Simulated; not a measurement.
# HoN, a composed functional: a self-consistent calculation at fixed positions

Program: an electronic-structure code (development build), plane waves with its own PAW datasets. The cell is a known structure type with other elements put in, at an estimated volume. It was generated, and needn't be a real material.

## Input

Lengths are in Å, energies in eV and positions fractional. Keys for the starting density, mixing and convergence are left out.

```yaml
crystal:
  lattice:
    - [0.0, 2.376622, 2.376622]
    - [2.376622, 0.0, 2.376622]
    - [2.376622, 2.376622, 0.0]
  atoms:
    - { symbol: Ho, position: [0.0, 0.0, 0.0] }
    - { symbol: "N", position: [0.5, 0.5, 0.5] }
kpoints:
  mp_grid: { grid: [7, 7, 7], shift: [0.0, 0.0, 0.0] }
magnetization:
  spin_polarized: false
scf:
  occupations: { method: fermi_dirac }
  lower_state_search: standard
hamiltonian:
  pseudopotentials: { kind: paw }
  xc: { exchange: r2scan, correlation: pbesol }
basis:
  ecutwfc: 500
```

## Result

- Free energy: -11728.6647 eV per cell, -5864.3323 eV per atom (its zero depends on the PAW datasets)
- Energy extrapolated to zero smearing: -11728.5087 eV per cell
- Valence electrons: 26
- k-points at the start of the run: 172 (the crystal's symmetry wasn't imposed)
- Spin: not polarised

Electrons near each atom are the smooth valence density's integral over a sphere (radii in Å: Ho 1.40, N 1.02). The spheres may overlap, only waves up to 11 Å⁻¹ are summed, and the values aren't ionic charges.

| Atom | Electrons |
|---|---|
| Ho 1 | 19.13 |
| N 2 | 4.96 |

Long-wave Fourier components of the smooth valence density, as its integral over the cell times exp(-iG·r), in electrons:

| h k l | d, Å | Re | Im |
|---|---|---|---|
| 0 0 1 | 2.744 | 9.38 | 0.00 |
| 0 1 0 | 2.744 | 9.40 | 0.00 |
| 1 0 0 | 2.744 | 9.38 | 0.00 |
| 1 1 1 | 2.744 | 9.38 | 0.00 |
| 0 1 1 | 2.377 | 14.0 | 0.00 |
| 1 0 1 | 2.377 | 14.0 | 0.00 |
| 1 1 0 | 2.377 | 14.0 | 0.00 |
| 1 2 1 | 1.681 | 8.62 | 0.00 |
| 2 1 1 | 1.681 | 8.62 | 0.00 |
| 0 1 -1 | 1.681 | 8.62 | 0.00 |
| 1 0 -1 | 1.681 | 8.62 | 0.00 |
| 1 1 2 | 1.681 | 8.62 | 0.00 |
| 1 -1 0 | 1.681 | 8.62 | 0.00 |
| 0 1 2 | 1.433 | 4.56 | 0.00 |

This state isn't known to be the ground state.
